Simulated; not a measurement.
# O2HNa2, PBE: a self-consistent calculation at fixed positions

Program: an electronic-structure code (development build), plane waves with its own PAW datasets. The cell is a crystal's, with a point defect. It was generated, and needn't be a real material.

## Input

Lengths are in Å, energies in eV and positions fractional. Keys for the starting density, mixing and convergence are left out.

```yaml
crystal:
  lattice:
    - [3.257242, -0.012535, -0.012396]
    - [-0.01291, 3.290415, 0.07698]
    - [1.22084, 0.122968, 5.489985]
  atoms:
    - { symbol: O, position: [0.170558, 0.230241, 0.235274] }
    - { symbol: O, position: [0.851405, 0.735659, 0.760791] }
    - { symbol: H, position: [0.069155, 0.258391, 0.389661] }
    - { symbol: Na, position: [0.317442, 0.247, 0.822178] }
    - { symbol: Na, position: [0.683722, 0.748181, 0.185344] }
kpoints:
  mp_grid: { grid: [6, 6, 4], shift: [0.0, 0.5, 0.0] }
magnetization:
  spin_polarized: false
scf:
  occupations: { method: fermi_dirac }
  lower_state_search: "off"
hamiltonian:
  pseudopotentials: { kind: paw }
  xc: pbe
basis:
  ecutwfc: 420
```

## Result

- Free energy: -4123.1765 eV per cell, -824.6353 eV per atom (its zero depends on the PAW datasets)
- Energy extrapolated to zero smearing: -4123.0879 eV per cell
- Valence electrons: 31
- k-points at the start of the run: 72
- Spin: not polarised

Electrons near each atom are the smooth valence density's integral over a sphere (radii in Å: O 0.95, H 0.66, Na 1.40). The spheres may overlap, only waves up to 11 Å⁻¹ are summed, and the values aren't ionic charges.

| Atom | Electrons |
|---|---|
| O 1 | 5.92 |
| O 2 | 5.41 |
| H 3 | 1.36 |
| Na 4 | 8.49 |
| Na 5 | 8.51 |

Long-wave Fourier components of the smooth valence density, as the integral over the cell of the density times exp(-iG·r), in electrons:

| h k l | d, Å | Re | Im |
|---|---|---|---|
| 0 0 1 | 5.490 | 6.98 | -0.72 |
| 0 1 0 | 3.288 | 0.20 | -0.61 |
| 1 0 0 | 3.182 | -0.01 | -0.65 |
| 1 0 1 | 3.050 | 1.05 | -0.02 |
| 0 1 1 | 2.880 | 2.91 | -0.78 |
| 0 1 -1 | 2.764 | -2.89 | 0.69 |
| 0 0 2 | 2.745 | -16.8 | 0.62 |
| 1 0 -1 | 2.528 | -5.57 | -0.32 |
| 1 0 2 | 2.341 | 6.75 | 0.09 |
| 1 -1 0 | 2.307 | 16.9 | -0.84 |
| 1 1 0 | 2.267 | -16.6 | -0.75 |
| 1 1 1 | 2.246 | -13.0 | 0.35 |
| 1 -1 1 | 2.226 | 12.8 | -1.47 |
| 0 1 2 | 2.157 | 7.70 | -0.30 |

This state isn't known to be the ground state.
